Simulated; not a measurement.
# Zn2O2CaP2Pt5Nd, r2SCAN: a self-consistent calculation at fixed positions

Program: an electronic-structure code (development build), plane waves with its own PAW datasets. The cell is a stack of two films. It was generated, and needn't be a real material.

## Input

Lengths are in Å, energies in eV and positions fractional. Keys for the starting density, mixing and convergence are left out.

```yaml
crystal:
  lattice:
    - [5.574263, -0.016565, -0.088294]
    - [2.772784, 4.702508, -0.054035]
    - [-0.211084, -0.027296, 12.804636]
  atoms:
    - { symbol: Zn, position: [0.743787, 0.169233, 0.494141] }
    - { symbol: Zn, position: [0.415806, 0.828764, 0.26038] }
    - { symbol: O, position: [0.730185, 0.19239, 0.320501] }
    - { symbol: O, position: [0.38039, 0.811561, 0.395469] }
    - { symbol: Ca, position: [0.058168, 0.486663, 0.07464] }
    - { symbol: P, position: [0.727982, 0.162697, 0.198708] }
    - { symbol: P, position: [0.406909, 0.82575, 0.519768] }
    - { symbol: Pt, position: [0.942696, 0.013254, 0.874844] }
    - { symbol: Pt, position: [0.324399, 0.324761, 0.85836] }
    - { symbol: Pt, position: [0.103564, 0.178149, 0.694562] }
    - { symbol: Pt, position: [0.113274, 0.660678, 0.698142] }
    - { symbol: Pt, position: [0.637285, 0.120733, 0.703047] }
    - { symbol: Nd, position: [0.648367, 0.649265, 0.859172] }
kpoints:
  mp_grid: { grid: [4, 4, 2], shift: [0.0, 0.5, 0.0] }
magnetization:
  spin_polarized: false
scf:
  occupations: { method: fermi_dirac, width: 0.0251 }
  lower_state_search: standard
hamiltonian:
  pseudopotentials: { kind: paw }
  xc: r2scan
basis:
  ecutwfc: 500
```

## Result

- Free energy: -81151.0673 eV per cell, -6242.3898 eV per atom (its zero depends on the PAW datasets)
- Energy extrapolated to zero smearing: -81151.0319 eV per cell
- Valence electrons: 160
- k-points at the start of the run: 16
- Spin: not polarised

Electrons near each atom are the smooth valence density's integral over a sphere (radii in Å: Zn 1.40, O 0.95, Ca 1.40, P 1.39, Pt 1.40, Nd 1.40). The spheres may overlap, only waves up to 11 Å⁻¹ are summed, and the values aren't ionic charges.

| Atom | Electrons |
|---|---|
| Zn 1 | 10.77 |
| Zn 2 | 11.38 |
| O 3 | 5.79 |
| O 4 | 5.86 |
| Ca 5 | 8.24 |
| P 6 | 5.23 |
| P 7 | 4.99 |
| Pt 8 | 16.87 |
| Pt 9 | 17.02 |
| Pt 10 | 16.90 |
| Pt 11 | 16.96 |
| Pt 12 | 17.03 |
| Nd 13 | 11.41 |

Long-wave Fourier components of the smooth valence density, as its integral over the cell times exp(-iG·r), in electrons:

| h k l | d, Å | Re | Im |
|---|---|---|---|
| 0 0 1 | 12.800 | 0.78 | 56.7 |
| 0 0 2 | 6.400 | -40.4 | 16.0 |
| 1 0 0 | 4.809 | 4.47 | -1.79 |
| 1 1 0 | 4.783 | 14.0 | 14.8 |
| 0 1 0 | 4.711 | 20.7 | -17.7 |
| 1 0 -1 | 4.540 | 3.00 | -26.4 |
| 1 1 -1 | 4.525 | 10.9 | 8.42 |
| 1 0 1 | 4.464 | 16.6 | 15.1 |
| 1 1 1 | 4.437 | -40.6 | -0.02 |
| 0 1 -1 | 4.427 | -33.3 | -1.59 |
| 0 1 1 | 4.415 | 3.79 | 4.77 |
| 0 0 3 | 4.266 | -0.85 | -2.02 |
| 1 0 -2 | 3.893 | 8.37 | 26.5 |
| 1 1 -2 | 3.888 | -4.03 | -15.3 |

This state isn't known to be the ground state.
